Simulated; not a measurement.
# Sb3Sn3Zn2P2Ca, r2SCAN: a self-consistent calculation at fixed positions

Program: an electronic-structure code (development build), plane waves with its own PAW datasets. The cell is a stack of two films. It was generated, and needn't be a real material.

## Input

Lengths are in Å, energies in eV and positions fractional. Keys for the starting density, mixing and convergence are left out.

```yaml
crystal:
  lattice:
    - [4.074942, -0.004815, -0.010094]
    - [2.033301, 3.536538, -0.002298]
    - [-0.044254, 0.013915, 17.851453]
  atoms:
    - { symbol: Sb, position: [0.652461, 0.118406, 0.050518] }
    - { symbol: Sb, position: [0.993851, 0.478292, 0.243684] }
    - { symbol: Sb, position: [0.321428, 0.792389, 0.435489] }
    - { symbol: Sn, position: [0.310576, 0.827166, 0.151987] }
    - { symbol: Sn, position: [0.620828, 0.165908, 0.343235] }
    - { symbol: Sn, position: [0.973125, 0.499418, 0.529425] }
    - { symbol: Zn, position: [0.961246, 0.147768, 0.883426] }
    - { symbol: Zn, position: [0.326266, 0.452834, 0.791259] }
    - { symbol: P, position: [0.940341, 0.143488, 0.75057] }
    - { symbol: P, position: [0.301195, 0.466304, 0.927859] }
    - { symbol: Ca, position: [0.617463, 0.797651, 0.647756] }
kpoints:
  mp_grid: { grid: [5, 5, 1], shift: [0.0, 0.5, 0.0] }
magnetization:
  spin_polarized: false
scf:
  occupations: { method: gaussian, width: 0.077 }
  lower_state_search: "off"
hamiltonian:
  pseudopotentials: { kind: paw }
  xc: r2scan
basis:
  ecutwfc: 500
```

## Result

- Free energy: -47604.2515 eV per cell, -4327.6592 eV per atom (its zero depends on the PAW datasets)
- Energy extrapolated to zero smearing: -47604.2436 eV per cell
- Valence electrons: 131
- k-points at the start of the run: 13
- Spin: not polarised

Electrons near each atom are the smooth valence density's integral over a sphere (radii in Å: Sb 1.40, Sn 1.40, Zn 1.40, P 1.39, Ca 1.40). The spheres may overlap, only waves up to 11 Å⁻¹ are summed, and the values aren't ionic charges.

| Atom | Electrons |
|---|---|
| Sb 1 | 13.05 |
| Sb 2 | 13.25 |
| Sb 3 | 13.26 |
| Sn 4 | 12.32 |
| Sn 5 | 12.36 |
| Sn 6 | 12.43 |
| Zn 7 | 11.37 |
| Zn 8 | 11.39 |
| P 9 | 4.68 |
| P 10 | 4.56 |
| Ca 11 | 8.56 |

Long-wave Fourier components of the smooth valence density, as its integral over the cell times exp(-iG·r), in electrons:

| h k l | d, Å | Re | Im |
|---|---|---|---|
| 0 0 1 | 17.851 | -1.72 | -11.1 |
| 0 0 2 | 8.926 | -3.29 | 7.57 |
| 0 0 3 | 5.950 | -13.8 | -5.03 |
| 0 0 4 | 4.463 | -1.99 | -5.30 |
| 0 0 5 | 3.570 | -1.11 | -7.17 |
| 0 1 0 | 3.539 | -2.54 | -4.68 |
| 1 0 0 | 3.535 | 0.53 | -4.13 |
| 1 1 0 | 3.528 | 3.58 | 3.02 |
| 0 1 1 | 3.472 | 16.8 | -21.5 |
| 1 0 -1 | 3.471 | -1.12 | -2.59 |
| 0 1 -1 | 3.470 | 6.57 | -10.9 |
| 1 0 1 | 3.464 | -0.26 | 4.61 |
| 1 1 -1 | 3.463 | 15.4 | 7.49 |
| 1 1 1 | 3.459 | 12.9 | 12.1 |

This state isn't known to be the ground state.
